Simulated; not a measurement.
# Sn2Zn2, PBE: a self-consistent calculation at fixed positions

Program: an electronic-structure code (development build), plane waves with its own PAW datasets. The cell is a known structure type with other elements put in, then strained and with its atoms displaced. It was generated, and needn't be a real material.

## Input

Lengths are in Å, energies in eV and positions fractional. Keys for the starting density, mixing and convergence are left out.

```yaml
crystal:
  lattice:
    - [3.988668, 0.037047, -0.060545]
    - [-1.96225, 3.497589, 0.018201]
    - [-0.083965, -0.019332, 5.439676]
  atoms:
    - { symbol: Sn, position: [0.385205, 0.735, 0.269573] }
    - { symbol: Sn, position: [0.672266, 0.319366, 0.768954] }
    - { symbol: Zn, position: [0.992471, 0.008009, 0.987647] }
    - { symbol: Zn, position: [0.988028, 0.033894, 0.532364] }
kpoints:
  mp_grid: { grid: [5, 5, 4], shift: [0.0, 0.5, 0.5] }
magnetization:
  spin_polarized: false
scf:
  occupations: { method: cold, width: 0.037 }
  lower_state_search: "off"
hamiltonian:
  pseudopotentials: { kind: paw }
  xc: pbe
basis:
  ecutwfc: 420
```

## Result

- Free energy: -18685.0301 eV per cell, -4671.2575 eV per atom (its zero depends on the PAW datasets)
- Energy extrapolated to zero smearing: -18685.0302 eV per cell
- Valence electrons: 52
- k-points at the start of the run: 50
- Spin: not polarised

Electrons near each atom are the smooth valence density's integral over a sphere (radii in Å: Sn 1.40, Zn 1.40). The spheres may overlap, only waves up to 11 Å⁻¹ are summed, and the values aren't ionic charges.

| Atom | Electrons |
|---|---|
| Sn 1 | 12.32 |
| Sn 2 | 12.49 |
| Zn 3 | 11.60 |
| Zn 4 | 11.62 |

Long-wave Fourier components of the smooth valence density, as its integral over the cell times exp(-iG·r), in electrons:

| h k l | d, Å | Re | Im |
|---|---|---|---|
| 0 0 1 | 5.438 | 0.14 | 2.97 |
| 0 1 0 | 3.516 | 13.3 | -1.57 |
| 1 0 0 | 3.495 | 6.99 | 3.20 |
| 1 -1 0 | 3.441 | 6.88 | 3.56 |
| 1 0 -1 | 2.981 | 13.0 | -3.32 |
| 0 1 -1 | 2.961 | -15.6 | -0.22 |
| 0 1 1 | 2.943 | 15.5 | -0.84 |
| 1 -1 -1 | 2.939 | -11.8 | -5.20 |
| 1 0 1 | 2.901 | -11.8 | 5.75 |
| 1 -1 1 | 2.878 | 12.4 | -0.91 |
| 0 0 2 | 2.719 | 0.69 | 1.67 |
| 1 0 -2 | 2.178 | 19.9 | 2.87 |
| 1 -1 -2 | 2.158 | 18.5 | 5.50 |
| 0 1 -2 | 2.158 | 16.3 | 0.14 |

This state isn't known to be the ground state.
